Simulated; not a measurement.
# Ru2Pr2Si2, r2SCAN: a self-consistent calculation at fixed positions

Program: an electronic-structure code (development build), plane waves with its own PAW datasets. The cell is disordered. It was generated, and needn't be a real material.

## Input

Lengths are in Å, energies in eV and positions fractional. Keys for the starting density, mixing and convergence are left out.

```yaml
crystal:
  lattice:
    - [5.01583, 0.468198, 1.562396]
    - [-0.174424, 4.725211, -0.913087]
    - [-0.072801, -0.119966, 5.657297]
  atoms:
    - { symbol: Ru, position: [0.752823, 0.320225, 0.076502] }
    - { symbol: Ru, position: [0.03548, 0.848595, 0.015892] }
    - { symbol: Pr, position: [0.343717, 0.305477, 0.801819] }
    - { symbol: Pr, position: [0.767914, 0.753471, 0.534712] }
    - { symbol: Si, position: [0.559015, 0.782551, 0.055653] }
    - { symbol: Si, position: [0.262528, 0.45945, 0.377516] }
kpoints:
  mp_grid: { grid: [4, 4, 4], shift: [0.0, 0.5, 0.0] }
magnetization:
  spin_polarized: false
scf:
  occupations: { method: fermi_dirac, width: 0.0212 }
  lower_state_search: standard
hamiltonian:
  pseudopotentials: { kind: paw }
  xc: r2scan
basis:
  ecutwfc: 500
```

## Result

- Free energy: -26954.0124 eV per cell, -4492.3354 eV per atom (its zero depends on the PAW datasets)
- Energy extrapolated to zero smearing: -26953.9982 eV per cell
- Valence electrons: 66
- k-points at the start of the run: 32
- Spin: not polarised

Electrons near each atom are the smooth valence density's integral over a sphere (radii in Å: Ru 1.40, Pr 1.40, Si 1.40). The spheres may overlap, only waves up to 11 Å⁻¹ are summed, and the values aren't ionic charges.

| Atom | Electrons |
|---|---|
| Ru 1 | 15.09 |
| Ru 2 | 15.06 |
| Pr 3 | 10.57 |
| Pr 4 | 10.49 |
| Si 5 | 3.44 |
| Si 6 | 3.18 |

Long-wave Fourier components of the smooth valence density, as its integral over the cell times exp(-iG·r), in electrons:

| h k l | d, Å | Re | Im |
|---|---|---|---|
| 0 0 1 | 5.299 | 19.8 | 0.78 |
| 1 0 0 | 5.051 | 6.51 | 10.2 |
| 0 1 0 | 4.700 | -2.84 | 1.15 |
| 1 0 1 | 4.331 | 17.1 | -4.32 |
| 0 1 -1 | 3.972 | 1.67 | -7.97 |
| 1 1 0 | 3.548 | 6.18 | 9.19 |
| 1 -1 1 | 3.408 | -9.02 | -2.28 |
| 1 -1 0 | 3.343 | 7.79 | -13.6 |
| 1 0 -1 | 3.223 | -0.13 | 4.46 |
| 0 1 1 | 3.188 | 3.19 | -6.04 |
| 1 1 1 | 3.001 | 13.5 | -6.90 |
| 1 1 -1 | 2.898 | 23.2 | 10.1 |
| 1 0 2 | 2.686 | 22.0 | 7.16 |
| 0 0 2 | 2.650 | 14.2 | -7.26 |

This state isn't known to be the ground state.
